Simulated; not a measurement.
# PdLi2N2, PBE +U with spin-orbit coupling: a self-consistent calculation at fixed positions

Program: an electronic-structure code (development build), plane waves with its own PAW datasets. The cell is a known structure type with other elements put in, at an estimated volume. It was generated, and needn't be a real material.

## Input

Lengths are in Å, energies in eV and positions fractional. Keys for the starting density, mixing and convergence are left out.

```yaml
crystal:
  lattice:
    - [0.0, 3.048195, 0.0]
    - [3.832017, 0.0, 0.0]
    - [1.916008, 1.524098, -4.79207]
  atoms:
    - { symbol: Pd, position: [0.0, 0.0, 0.0], spin: 1, spin_axis: [0.35605, 0.28322, -0.89051] }
    - { symbol: Li, position: [0.265, 0.265, 0.47] }
    - { symbol: Li, position: [0.735, 0.735, 0.53] }
    - { symbol: "N", position: [0.643, 0.143, 0.714] }
    - { symbol: "N", position: [0.357, 0.857, 0.286] }
kpoints:
  mp_grid: { grid: [6, 5, 4], shift: [0.5, 0.0, 0.0] }
magnetization:
  noncollinear: true
  spin_orbit: true
scf:
  occupations: { method: fermi_dirac }
hamiltonian:
  pseudopotentials: { kind: paw_fr }
  xc: pbe
  hubbard:
    sites: [{ species: Pd, l: d, u_eff: 0.52 }]
    projectors: all-electron-ortho-atomic
basis:
  ecutwfc: 420
```

## Result

- Free energy: -8151.0901 eV per cell, -1630.2180 eV per atom (its zero depends on the PAW datasets)
- Energy extrapolated to zero smearing: -8151.0406 eV per cell
- Valence electrons: 34
- k-points at the start of the run: 60
- Spin: spinor wavefunctions, with every site's spin moment under 0.01 μB

Electrons near each atom are the smooth valence density's integral over a sphere (radii in Å: Pd 1.40, Li 1.40, N 1.02). The spheres may overlap, only waves up to 11 Å⁻¹ are summed, and the values aren't ionic charges.

| Atom | Electrons |
|---|---|
| Pd 1 | 17.59 |
| Li 2 | 3.78 |
| Li 3 | 3.78 |
| N 4 | 4.77 |
| N 5 | 4.77 |

Eigenvalues of the Hubbard occupation matrices (spin and orbital together):

- Pd 1 4d: 0.63 0.63 0.88 0.88 0.91 0.91 0.94 0.94 0.96 0.96

Long-wave Fourier components of the smooth valence density, as its integral over the cell times exp(-iG·r), in electrons:

| h k l | d, Å | Re | Im |
|---|---|---|---|
| 0 0 1 | 4.792 | 8.23 | 0.00 |
| 0 1 0 | 3.558 | 17.3 | 0.00 |
| 0 1 1 | 3.558 | 17.3 | 0.00 |
| 1 0 1 | 2.905 | 6.84 | 0.00 |
| 1 0 0 | 2.905 | 6.84 | 0.00 |
| 0 1 -1 | 2.454 | 5.38 | 0.00 |
| 0 1 2 | 2.454 | 5.38 | 0.00 |
| 0 0 2 | 2.396 | 7.78 | 0.00 |
| 1 1 1 | 2.385 | 7.26 | 0.00 |
| 1 -1 0 | 2.385 | 7.26 | 0.00 |
| 1 0 2 | 2.205 | 13.7 | 0.00 |
| 1 0 -1 | 2.205 | 13.7 | 0.00 |
| 1 -1 1 | 2.135 | 6.10 | 0.00 |
| 1 1 2 | 2.135 | 6.10 | 0.00 |

This state isn't known to be the ground state.
